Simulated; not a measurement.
# Tl4Pb2Hf2S8, PBE: a self-consistent calculation at fixed positions

Program: an electronic-structure code (development build), plane waves with its own PAW datasets. The cell is a slab in vacuum. It was generated, and needn't be a real material.

## Input

Lengths are in Å, energies in eV and positions fractional. Keys for the starting density, mixing and convergence are left out.

```yaml
crystal:
  lattice:
    - [6.767157, 0.0, 0.0]
    - [2.630024, 8.338053, 0.0]
    - [0.0, 0.0, 19.499514]
  atoms:
    - { symbol: Tl, position: [0.778475, 0.406912, 0.05425] }
    - { symbol: Tl, position: [0.785299, 0.128676, 0.26852] }
    - { symbol: Tl, position: [0.307203, 0.291707, 0.152842] }
    - { symbol: Tl, position: [0.455072, 0.052514, 0.351162] }
    - { symbol: Pb, position: [0.905648, 0.692834, 0.255917] }
    - { symbol: Pb, position: [0.410295, 0.541111, 0.333802] }
    - { symbol: Hf, position: [0.78543, 0.915716, 0.076613] }
    - { symbol: Hf, position: [0.311456, 0.818304, 0.157124] }
    - { symbol: S, position: [0.023178, 0.026579, 0.109827] }
    - { symbol: S, position: [0.574376, 0.754812, 0.055697] }
    - { symbol: S, position: [0.060164, 0.660751, 0.113912] }
    - { symbol: S, position: [0.586086, 0.961403, 0.179122] }
    - { symbol: S, position: [0.548891, 0.161564, 0.026351] }
    - { symbol: S, position: [0.097292, 0.39887, 0.29726] }
    - { symbol: S, position: [0.557594, 0.527556, 0.216106] }
    - { symbol: S, position: [0.123056, 0.864363, 0.275115] }
kpoints:
  mp_grid: { grid: [3, 2, 1], shift: [0.5, 0.5, 0.0] }
magnetization:
  spin_polarized: false
scf:
  occupations: { method: fermi_dirac }
  lower_state_search: "off"
hamiltonian:
  pseudopotentials: { kind: paw }
  xc: pbe
basis:
  ecutwfc: 420
```

## Result

- Free energy: -108256.8416 eV per cell, -6766.0526 eV per atom (its zero depends on the PAW datasets)
- Energy extrapolated to zero smearing: -108256.8099 eV per cell
- Valence electrons: 180
- k-points at the start of the run: 3
- Spin: not polarised

Electrons near each atom are the smooth valence density's integral over a sphere (radii in Å: Tl 1.40, Pb 1.40, Hf 1.40, S 1.32). The spheres may overlap, only waves up to 11 Å⁻¹ are summed, and the values aren't ionic charges.

| Atom | Electrons |
|---|---|
| Tl 1 | 11.13 |
| Tl 2 | 11.21 |
| Tl 3 | 11.17 |
| Tl 4 | 11.12 |
| Pb 5 | 12.02 |
| Pb 6 | 11.93 |
| Hf 7 | 24.40 |
| Hf 8 | 23.86 |
| S 9 | 5.62 |
| S 10 | 5.45 |
| S 11 | 5.34 |
| S 12 | 5.48 |
| S 13 | 5.24 |
| S 14 | 5.17 |
| S 15 | 5.28 |
| S 16 | 5.43 |

Long-wave Fourier components of the smooth valence density, as its integral over the cell times exp(-iG·r), in electrons:

| h k l | d, Å | Re | Im |
|---|---|---|---|
| 0 0 1 | 19.500 | 61.5 | -130 |
| 0 0 2 | 9.750 | -32.2 | -53.8 |
| 0 1 0 | 8.338 | 25.3 | 26.8 |
| 0 1 1 | 7.667 | 40.9 | 0.82 |
| 0 1 -1 | 7.667 | -3.29 | 30.7 |
| 0 0 3 | 6.500 | 2.65 | -23.7 |
| 1 0 0 | 6.454 | -14.9 | 8.71 |
| 0 1 2 | 6.337 | 30.1 | -30.6 |
| 0 1 -2 | 6.337 | -18.3 | 12.9 |
| 1 0 1 | 6.127 | -2.41 | 29.5 |
| 1 0 -1 | 6.127 | 9.07 | 11.1 |
| 1 1 0 | 6.062 | 3.96 | 20.9 |
| 1 1 1 | 5.789 | 14.7 | -1.27 |
| 1 1 -1 | 5.789 | -13.5 | 10.9 |

This state isn't known to be the ground state.
